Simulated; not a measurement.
# TmP, a composed functional: a self-consistent calculation at fixed positions

Program: an electronic-structure code (development build), plane waves with its own PAW datasets. The cell is a known structure type with other elements put in, at an estimated volume. It was generated, and needn't be a real material.

## Input

Lengths are in Å, energies in eV and positions fractional. Keys for the starting density, mixing and convergence are left out.

```yaml
crystal:
  lattice:
    - [0.0, 2.814063, 2.814063]
    - [2.814063, 0.0, 2.814063]
    - [2.814063, 2.814063, 0.0]
  atoms:
    - { symbol: Tm, position: [0.0, 0.0, 0.0] }
    - { symbol: P, position: [0.5, 0.5, 0.5] }
kpoints:
  mp_grid: { grid: [3, 3, 3], shift: [0, 0, 0] }
magnetization:
  spin_polarized: false
scf:
  occupations: { method: fermi_dirac }
hamiltonian:
  pseudopotentials: { kind: paw }
  xc: { exchange: pbesol, correlation: pbesol, exx: { coeff: 0.156 } }
basis:
  ecutwfc: 420
```

## Result

The hybrid ran on the mesh above. Its free energy and density were then corrected to a 6×6×6 mesh, by adding the change that a PBEsol run showed between the two meshes.

- Free energy: -13558.1190 eV per cell, -6779.0595 eV per atom (its zero depends on the PAW datasets)
- Valence electrons: 28
- Spin: not polarised

Electrons near each atom are the smooth valence density's integral over a sphere (radii in Å: Tm 1.40, P 1.39). The spheres may overlap, only waves up to 11 Å⁻¹ are summed, and the values aren't ionic charges.

| Atom | Electrons |
|---|---|
| Tm 1 | 20.74 |
| P 2 | 4.60 |

Long-wave Fourier components of the smooth valence density, as its integral over the cell times exp(-iG·r), in electrons:

| h k l | d, Å | Re | Im |
|---|---|---|---|
| 0 0 1 | 3.249 | 14.2 | 0.00 |
| 0 1 0 | 3.249 | 14.2 | 0.00 |
| 1 0 0 | 3.249 | 14.2 | 0.00 |
| 1 1 1 | 3.249 | 14.2 | 0.00 |
| 0 1 1 | 2.814 | 16.6 | 0.00 |
| 1 0 1 | 2.814 | 16.6 | 0.00 |
| 1 1 0 | 2.814 | 16.6 | 0.00 |
| 0 1 -1 | 1.990 | 11.7 | 0.00 |
| 1 0 -1 | 1.990 | 11.8 | 0.00 |
| 1 1 2 | 1.990 | 11.7 | 0.00 |
| 1 -1 0 | 1.990 | 11.8 | 0.00 |
| 1 2 1 | 1.990 | 11.7 | 0.00 |
| 2 1 1 | 1.990 | 11.8 | 0.00 |
| 0 1 2 | 1.697 | 9.75 | 0.00 |

A later search on this cell and these settings reached a state 214 meV per atom lower, so the state above isn't the ground state.
